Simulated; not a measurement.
# O7As4Rb4, PBE: a self-consistent calculation at fixed positions

Program: an electronic-structure code (development build), plane waves with its own PAW datasets. The cell is a crystal's, with a point defect. It was generated, and needn't be a real material.

## Input

Lengths are in Å, energies in eV and positions fractional. Keys for the starting density, mixing and convergence are left out.

```yaml
crystal:
  lattice:
    - [7.461423, 0.062587, 0.071282]
    - [0.06649, 8.008922, -0.378561]
    - [0.052858, -0.264241, 5.466712]
  atoms:
    - { symbol: O, position: [0.256255, 0.047734, 0.252848] }
    - { symbol: O, position: [0.738425, 0.947961, 0.751367] }
    - { symbol: O, position: [0.259062, 0.44596, 0.76231] }
    - { symbol: O, position: [0.732608, 0.545647, 0.242587] }
    - { symbol: As, position: [0.136958, 0.860005, 0.246074] }
    - { symbol: As, position: [0.861032, 0.1449, 0.73884] }
    - { symbol: As, position: [0.143496, 0.639779, 0.739856] }
    - { symbol: As, position: [0.842435, 0.376468, 0.239654] }
    - { symbol: Rb, position: [0.351303, 0.396218, 0.246617] }
    - { symbol: Rb, position: [0.643193, 0.610704, 0.750135] }
    - { symbol: Rb, position: [0.356043, 0.114748, 0.753808] }
    - { symbol: Rb, position: [0.632888, 0.909266, 0.249851] }
    - { symbol: O, position: [0.266051, 0.749733, 0.994585] }
    - { symbol: O, position: [0.744467, 0.256642, 0.512994] }
    - { symbol: O, position: [0.731456, 0.259046, 0.989651] }
kpoints:
  mp_grid: { grid: [3, 3, 4], shift: [0.5, 0.0, 0.0] }
magnetization:
  spin_polarized: false
scf:
  occupations: { method: fermi_dirac, width: 0.0108 }
  lower_state_search: "off"
hamiltonian:
  pseudopotentials: { kind: paw }
  xc: pbe
basis:
  ecutwfc: 420
```

## Result

- Free energy: -36467.9015 eV per cell, -2431.1934 eV per atom (its zero depends on the PAW datasets)
- Energy extrapolated to zero smearing: -36467.9015 eV per cell
- Valence electrons: 138
- k-points at the start of the run: 19
- Spin: not polarised

Electrons near each atom are the smooth valence density's integral over a sphere (radii in Å: O 0.95, As 1.40, Rb 1.40). The spheres may overlap, only waves up to 11 Å⁻¹ are summed, and the values aren't ionic charges.

| Atom | Electrons |
|---|---|
| O 1 | 5.66 |
| O 2 | 5.61 |
| O 3 | 5.65 |
| O 4 | 5.88 |
| As 5 | 14.68 |
| As 6 | 14.88 |
| As 7 | 14.57 |
| As 8 | 15.61 |
| Rb 9 | 7.48 |
| Rb 10 | 7.48 |
| Rb 11 | 7.48 |
| Rb 12 | 7.48 |
| O 13 | 5.75 |
| O 14 | 5.70 |
| O 15 | 5.78 |

Long-wave Fourier components of the smooth valence density, as its integral over the cell times exp(-iG·r), in electrons:

| h k l | d, Å | Re | Im |
|---|---|---|---|
| 0 1 0 | 7.980 | -1.71 | -5.86 |
| 1 0 0 | 7.460 | 11.7 | 5.97 |
| 1 1 0 | 5.499 | 27.3 | -0.08 |
| 0 0 1 | 5.447 | 5.87 | 1.07 |
| 1 -1 0 | 5.401 | -27.1 | -2.90 |
| 0 1 -1 | 4.714 | -2.57 | 4.74 |
| 1 0 1 | 4.443 | -1.57 | -4.18 |
| 1 0 -1 | 4.357 | -1.76 | -5.87 |
| 0 1 1 | 4.311 | 0.21 | 4.91 |
| 1 -1 1 | 3.998 | -35.5 | -1.29 |
| 0 2 0 | 3.990 | -0.05 | 1.49 |
| 1 1 -1 | 3.972 | 32.3 | -1.32 |
| 1 1 1 | 3.775 | -23.7 | -1.18 |
| 2 0 0 | 3.730 | -49.7 | -2.39 |

This state isn't known to be the ground state.
